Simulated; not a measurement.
# RuLi2, PBE: a self-consistent calculation at fixed positions

Program: an electronic-structure code (development build), plane waves with its own PAW datasets. The cell is a known structure type with other elements put in, then strained and with its atoms displaced. It was generated, and needn't be a real material.

## Input

Lengths are in Å, energies in eV and positions fractional. Keys for the starting density, mixing and convergence are left out.

```yaml
crystal:
  lattice:
    - [3.101298, -0.003715, -0.00073]
    - [-1.553866, 2.692411, -0.007941]
    - [-0.001124, -0.014758, 4.771723]
  atoms:
    - { symbol: Ru, position: [0.037561, 0.957815, 0.996786] }
    - { symbol: Li, position: [0.362322, 0.686981, 0.267311] }
    - { symbol: Li, position: [0.674081, 0.355699, 0.732257] }
kpoints:
  mp_grid: { grid: [7, 7, 4], shift: [0.5, 0.0, 0.5] }
magnetization:
  spin_polarized: false
scf:
  occupations: { method: cold, width: 0.1188 }
  lower_state_search: "off"
hamiltonian:
  pseudopotentials: { kind: paw }
  xc: pbe
basis:
  ecutwfc: 420
```

## Result

- Free energy: -6285.1062 eV per cell, -2095.0354 eV per atom (its zero depends on the PAW datasets)
- Energy extrapolated to zero smearing: -6285.1037 eV per cell
- Valence electrons: 22
- k-points at the start of the run: 98
- Spin: not polarised

Electrons near each atom are the smooth valence density's integral over a sphere (radii in Å: Ru 1.40, Li 1.40). The spheres may overlap, only waves up to 11 Å⁻¹ are summed, and the values aren't ionic charges.

| Atom | Electrons |
|---|---|
| Ru 1 | 15.19 |
| Li 2 | 3.85 |
| Li 3 | 3.98 |

Long-wave Fourier components of the smooth valence density, as its integral over the cell times exp(-iG·r), in electrons:

| h k l | d, Å | Re | Im |
|---|---|---|---|
| 0 0 1 | 4.772 | 12.6 | 0.26 |
| 0 1 0 | 2.691 | 6.66 | 2.53 |
| 1 -1 0 | 2.690 | 6.13 | -4.23 |
| 1 0 0 | 2.684 | 6.51 | -1.81 |
| 0 0 2 | 2.386 | 4.13 | 0.29 |
| 0 1 -1 | 2.350 | 4.54 | 2.14 |
| 1 -1 1 | 2.346 | 9.55 | -3.36 |
| 1 0 -1 | 2.343 | 9.91 | -2.19 |
| 1 -1 -1 | 2.341 | 3.59 | -3.70 |
| 0 1 1 | 2.337 | 9.92 | 1.69 |
| 1 0 1 | 2.336 | 4.63 | -1.28 |
| 0 1 -2 | 1.791 | 6.43 | 0.79 |
| 1 -1 2 | 1.787 | 4.87 | -2.07 |
| 1 0 -2 | 1.786 | 5.55 | -1.40 |

This state isn't known to be the ground state.
